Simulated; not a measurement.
# SnCoS4Cu2, PBE: a self-consistent calculation at fixed positions

Program: an electronic-structure code (development build), plane waves with its own PAW datasets. The cell is strained, with displaced atoms. It was generated, and needn't be a real material.

## Input

Lengths are in Å, energies in eV and positions fractional. Keys for the starting density, mixing and convergence are left out.

```yaml
crystal:
  lattice:
    - [-0.002467, 5.547375, 0.001876]
    - [5.5478, -0.002467, -0.000943]
    - [2.773609, 2.770578, -5.546995]
  atoms:
    - { symbol: Sn, position: [0.456605, 0.519978, 0.00541] }
    - { symbol: Co, position: [0.958007, 0.926568, 0.100336], spin: 3, spin_axis: [1.0, 0.0, 0.0] }
    - { symbol: S, position: [0.362761, 0.358573, 0.746051] }
    - { symbol: S, position: [0.621125, 0.054163, 0.250299] }
    - { symbol: S, position: [0.917977, 0.86578, 0.747344] }
    - { symbol: S, position: [0.079278, 0.653805, 0.265983] }
    - { symbol: Cu, position: [0.761026, 0.257448, 0.487104], spin: 1, spin_axis: [-0.5, 0.86602, 0.0] }
    - { symbol: Cu, position: [0.220592, 0.77572, 0.489744], spin: 1, spin_axis: [-0.49999, -0.86603, 0.0] }
kpoints:
  mp_grid: { grid: [4, 4, 3], shift: [0.0, 0.0, 0.0] }
magnetization:
  noncollinear: true
  spin_orbit: false
scf:
  occupations: { method: gaussian, width: 0.1064 }
hamiltonian:
  pseudopotentials: { kind: paw }
  xc: pbe
basis:
  ecutwfc: 420
```

## Result

- Free energy: -28008.7322 eV per cell, -3501.0915 eV per atom (its zero depends on the PAW datasets)
- Energy extrapolated to zero smearing: -28008.7217 eV per cell
- Valence electrons: 93
- k-points at the start of the run: 26
- Spin: spinor wavefunctions
- Total spin moment of the cell: about (2.3, 0.0, 0.0) μB

Electrons near each atom are the smooth valence density's integral over a sphere (radii in Å: Sn 1.40, Co 1.39, S 1.32, Cu 1.40). The spheres may overlap, only waves up to 11 Å⁻¹ are summed, and the values aren't ionic charges. The spin moments are the program's own, under a smooth weight round each atom that overlaps its neighbours', so an atom can show some of a neighbour's spin and they needn't add up to the total.

| Atom | Electrons | Spin moment (x, y, z), μB |
|---|---|---|
| Sn 1 | 12.14 | 0.00, 0.00, 0.00 |
| Co 2 | 17.36 | 1.45, 0.00, 0.00 |
| S 3 | 5.23 | 0.07, 0.00, 0.00 |
| S 4 | 5.52 | 0.14, 0.00, 0.00 |
| S 5 | 5.35 | 0.07, 0.00, 0.00 |
| S 6 | 6.12 | 0.18, 0.00, 0.00 |
| Cu 7 | 18.32 | 0.10, 0.00, 0.00 |
| Cu 8 | 18.84 | 0.10, 0.00, 0.00 |

Long-wave Fourier components of the smooth valence density, as its integral over the cell times exp(-iG·r), in electrons:

| h k l | d, Å | Re | Im |
|---|---|---|---|
| 0 0 1 | 5.548 | -11.4 | -11.9 |
| 1 0 0 | 4.963 | 9.84 | 1.01 |
| 0 1 1 | 4.963 | 4.25 | -2.61 |
| 0 1 0 | 4.961 | 6.28 | 9.84 |
| 1 0 1 | 4.960 | 1.09 | -7.90 |
| 1 -1 0 | 3.925 | -7.85 | -5.54 |
| 1 1 1 | 3.921 | -8.69 | 3.27 |
| 1 -1 -1 | 3.205 | 48.0 | 0.88 |
| 1 -1 1 | 3.203 | 46.3 | 11.3 |
| 1 1 0 | 3.202 | 46.3 | 19.7 |
| 1 1 2 | 3.202 | 50.4 | -14.2 |
| 1 0 -1 | 3.078 | -5.41 | 7.44 |
| 0 1 2 | 3.078 | 1.39 | -8.95 |
| 0 1 -1 | 3.077 | -5.12 | 13.1 |

This state isn't known to be the ground state.
